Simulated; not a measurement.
# Se3SHo2Rb2, PBE: a self-consistent calculation at fixed positions

Program: an electronic-structure code (development build), plane waves with its own PAW datasets. The cell is a crystal's, with a point defect. It was generated, and needn't be a real material.

## Input

Lengths are in Å, energies in eV and positions fractional. Keys for the starting density, mixing and convergence are left out.

```yaml
crystal:
  lattice:
    - [6.280642, 3.636473, -0.025168]
    - [-2.080108, 3.613195, 0.012147]
    - [2.058415, 1.218282, 7.861489]
  atoms:
    - { symbol: Se, position: [0.269163, 0.539566, 0.670297] }
    - { symbol: S, position: [0.783734, 0.053456, 0.718672] }
    - { symbol: Se, position: [0.231909, 0.072874, 0.299615] }
    - { symbol: Se, position: [0.709663, 0.448675, 0.283595] }
    - { symbol: Ho, position: [0.00266, 0.511384, 0.482816] }
    - { symbol: Ho, position: [0.494272, 0.004162, 0.505022] }
    - { symbol: Rb, position: [0.003333, 0.053294, 0.988225] }
    - { symbol: Rb, position: [0.513358, 0.498927, 0.010268] }
kpoints:
  mp_grid: { grid: [3, 4, 3], shift: [0.5, 0.0, 0.0] }
magnetization:
  spin_polarized: false
scf:
  occupations: { method: fermi_dirac }
  lower_state_search: "off"
hamiltonian:
  pseudopotentials: { kind: paw }
  xc: pbe
basis:
  ecutwfc: 420
```

## Result

- Free energy: -46489.6748 eV per cell, -5811.2093 eV per atom (its zero depends on the PAW datasets)
- Energy extrapolated to zero smearing: -46488.9802 eV per cell
- Valence electrons: 114
- k-points at the start of the run: 19
- Spin: not polarised

Electrons near each atom are the smooth valence density's integral over a sphere (radii in Å: Se 1.40, S 1.32, Ho 1.40, Rb 1.40). The spheres may overlap, only waves up to 11 Å⁻¹ are summed, and the values aren't ionic charges.

| Atom | Electrons |
|---|---|
| Se 1 | 15.16 |
| S 2 | 5.24 |
| Se 3 | 15.14 |
| Se 4 | 15.10 |
| Ho 5 | 18.88 |
| Ho 6 | 18.92 |
| Rb 7 | 7.49 |
| Rb 8 | 7.51 |

Long-wave Fourier components of the smooth valence density, as its integral over the cell times exp(-iG·r), in electrons:

| h k l | d, Å | Re | Im |
|---|---|---|---|
| 0 0 1 | 7.870 | -39.1 | -11.9 |
| 1 0 0 | 6.950 | -2.68 | -10.4 |
| 1 0 1 | 6.163 | 8.79 | 8.86 |
| 1 0 -1 | 4.595 | -6.62 | 8.43 |
| 0 1 0 | 4.169 | -9.73 | -9.29 |
| 1 0 2 | 3.945 | -5.32 | 8.21 |
| 0 0 2 | 3.935 | 9.59 | 2.94 |
| 0 1 1 | 3.693 | -6.56 | -4.55 |
| 0 1 -1 | 3.675 | 14.0 | 2.29 |
| 2 0 1 | 3.583 | -20.1 | 5.86 |
| 1 1 0 | 3.576 | -11.3 | -8.35 |
| 1 -1 0 | 3.574 | -16.3 | -7.45 |
| 2 0 0 | 3.475 | 2.62 | -4.75 |
| 1 1 1 | 3.462 | 3.57 | 0.53 |

This state isn't known to be the ground state.
